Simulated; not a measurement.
# GaNb4S8, r2SCAN: a self-consistent calculation at fixed positions

Program: an electronic-structure code (development build), plane waves with its own PAW datasets. The cell matches entry 7202907 of the Crystallography Open Database, at 1.035 times its volume per atom.

## Input

Lengths are in Å, energies in eV and positions fractional. Keys for the starting density, mixing and convergence are left out.

```yaml
crystal:
  lattice:
    - [0.0, 5.050656, 5.050656]
    - [5.050656, 0.0, 5.050656]
    - [5.050656, 5.050656, 0.0]
  atoms:
    - { symbol: Ga, position: [0.0, 0.0, 0.0] }
    - { symbol: Nb, position: [0.60537, 0.60537, 0.60537] }
    - { symbol: Nb, position: [0.18389, 0.60537, 0.60537] }
    - { symbol: Nb, position: [0.60537, 0.60537, 0.18389] }
    - { symbol: Nb, position: [0.60537, 0.18389, 0.60537] }
    - { symbol: S, position: [0.3666, 0.3666, 0.3666] }
    - { symbol: S, position: [0.9002, 0.3666, 0.3666] }
    - { symbol: S, position: [0.3666, 0.3666, 0.9002] }
    - { symbol: S, position: [0.3666, 0.9002, 0.3666] }
    - { symbol: S, position: [0.8675, 0.8675, 0.8675] }
    - { symbol: S, position: [0.3975, 0.8675, 0.8675] }
    - { symbol: S, position: [0.8675, 0.8675, 0.3975] }
    - { symbol: S, position: [0.8675, 0.3975, 0.8675] }
kpoints:
  mp_grid: { grid: [3, 3, 3], shift: [0.0, 0.0, 0.0] }
magnetization:
  spin_polarized: false
scf:
  occupations: { method: gaussian, width: 0.0169 }
  lower_state_search: "off"
hamiltonian:
  pseudopotentials: { kind: paw }
  xc: r2scan
basis:
  ecutwfc: 500
```

## Result

- Free energy: -29306.7934 eV per cell, -2254.3687 eV per atom (its zero depends on the PAW datasets)
- Energy extrapolated to zero smearing: -29306.7914 eV per cell
- Valence electrons: 113
- k-points at the start of the run: 4
- Spin: not polarised

Electrons near each atom are the smooth valence density's integral over a sphere (radii in Å: Ga 1.40, Nb 1.40, S 1.32). The spheres may overlap, only waves up to 11 Å⁻¹ are summed, and the values aren't ionic charges.

| Atom | Electrons |
|---|---|
| Ga 1 | 12.17 |
| Nb 2 | 11.36 |
| Nb 3 | 11.36 |
| Nb 4 | 11.36 |
| Nb 5 | 11.36 |
| S 6 | 5.48 |
| S 7 | 5.48 |
| S 8 | 5.48 |
| S 9 | 5.48 |
| S 10 | 5.44 |
| S 11 | 5.44 |
| S 12 | 5.44 |
| S 13 | 5.44 |

Long-wave Fourier components of the smooth valence density, as its integral over the cell times exp(-iG·r), in electrons:

| h k l | d, Å | Re | Im |
|---|---|---|---|
| 0 0 1 | 5.832 | -9.36 | 9.65 |
| 0 1 0 | 5.832 | -9.36 | 9.65 |
| 1 0 0 | 5.832 | -9.36 | 9.65 |
| 1 1 1 | 5.832 | -9.36 | -9.65 |
| 0 1 1 | 5.051 | 17.4 | 0.00 |
| 1 0 1 | 5.051 | 17.4 | 0.00 |
| 1 1 0 | 5.051 | 17.4 | 0.00 |
| 0 1 -1 | 3.571 | 11.9 | 0.00 |
| 1 0 -1 | 3.571 | 11.9 | 0.00 |
| 1 1 2 | 3.571 | 11.9 | 0.00 |
| 1 2 1 | 3.571 | 11.9 | 0.00 |
| 1 -1 0 | 3.571 | 11.9 | 0.00 |
| 2 1 1 | 3.571 | 11.9 | 0.00 |
| 0 1 2 | 3.046 | 15.8 | 9.50 |

This state isn't known to be the ground state.
